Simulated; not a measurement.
# Fe4O4Ag2, PBE +U: a self-consistent calculation at fixed positions

Program: an electronic-structure code (development build), plane waves with its own PAW datasets. The cell is a known structure type with other elements put in, then strained and with its atoms displaced. It was generated, and needn't be a real material.

## Input

Lengths are in Å, energies in eV and positions fractional. Keys for the starting density, mixing and convergence are left out.

```yaml
crystal:
  lattice:
    - [2.479223, 3.804253, 2.846528]
    - [5.331861, 0.013612, -0.021401]
    - [-2.459718, 3.807023, -2.867094]
  atoms:
    - { symbol: Fe, position: [0.009885, 0.497733, 0.495396], spin: 4.0 }
    - { symbol: Fe, position: [0.999018, 0.003172, 0.507247], spin: 4.0 }
    - { symbol: O, position: [0.643886, 0.859769, 0.738871] }
    - { symbol: O, position: [0.250617, 0.633028, 0.146978] }
    - { symbol: O, position: [0.360193, 0.136041, 0.251772] }
    - { symbol: O, position: [0.751572, 0.368, 0.865413] }
    - { symbol: Ag, position: [0.38181, 0.74039, 0.86826] }
    - { symbol: Ag, position: [0.624501, 0.254506, 0.13025] }
    - { symbol: Fe, position: [0.50043, 0.994161, 0.501594], spin: 4.0 }
    - { symbol: Fe, position: [0.998915, 0.500745, 0.004905], spin: 4.0 }
kpoints:
  mp_grid: { grid: [4, 5, 4], shift: [0.0, 0.5, 0.5] }
magnetization:
  spin_polarized: true
scf:
  occupations: { method: fermi_dirac }
hamiltonian:
  pseudopotentials: { kind: paw }
  xc: pbe
  hubbard:
    projectors: all-electron-ortho-atomic
    sites: [{ species: Fe, l: d, u_eff: 6.62 }]
basis:
  ecutwfc: 420
```

## Result

- Free energy: -35353.7569 eV per cell, -3535.3757 eV per atom (its zero depends on the PAW datasets)
- Energy extrapolated to zero smearing: -35353.7418 eV per cell
- Valence electrons: 126
- k-points at the start of the run: 40
- Spin: collinear
- Total spin moment of the cell: about 14.0 μB

Electrons near each atom are the smooth valence density's integral over a sphere (radii in Å: Fe 1.40, O 0.95, Ag 1.40). The spheres may overlap, only waves up to 11 Å⁻¹ are summed, and the values aren't ionic charges. The spin moments are the program's own, from other spheres that don't overlap.

| Atom | Electrons | Spin moment, μB |
|---|---|---|
| Fe 1 | 16.11 | 2.93 |
| Fe 2 | 15.99 | 2.99 |
| O 3 | 5.88 | 0.05 |
| O 4 | 5.85 | 0.05 |
| O 5 | 5.86 | 0.05 |
| O 6 | 5.89 | 0.05 |
| Ag 7 | 18.54 | 0.05 |
| Ag 8 | 18.59 | 0.04 |
| Fe 9 | 16.30 | 2.83 |
| Fe 10 | 16.18 | 2.90 |

Long-wave Fourier components of the smooth valence density, as its integral over the cell times exp(-iG·r), in electrons:

| h k l | d, Å | Re | Im |
|---|---|---|---|
| 0 0 1 | 4.591 | 0.56 | -0.23 |
| 1 0 0 | 4.568 | -2.26 | -0.10 |
| 1 1 0 | 4.369 | -7.05 | -0.19 |
| 0 1 -1 | 4.350 | -7.63 | -1.76 |
| 0 1 0 | 4.048 | -1.60 | 0.19 |
| 1 0 1 | 3.806 | -14.6 | 0.67 |
| 1 1 -1 | 3.765 | -0.41 | -1.25 |
| 1 0 -1 | 2.867 | -10.9 | 1.46 |
| 1 1 1 | 2.783 | 32.4 | 0.63 |
| 1 -1 1 | 2.762 | -31.7 | 0.07 |
| 0 1 -2 | 2.677 | 12.6 | 1.29 |
| 2 1 0 | 2.676 | -12.6 | 1.70 |
| 1 2 -1 | 2.659 | 11.6 | 1.81 |
| 0 1 1 | 2.469 | -41.2 | 0.54 |

A later search on this cell and these settings reached a state 2.9 meV per atom lower, so the state above isn't the ground state.
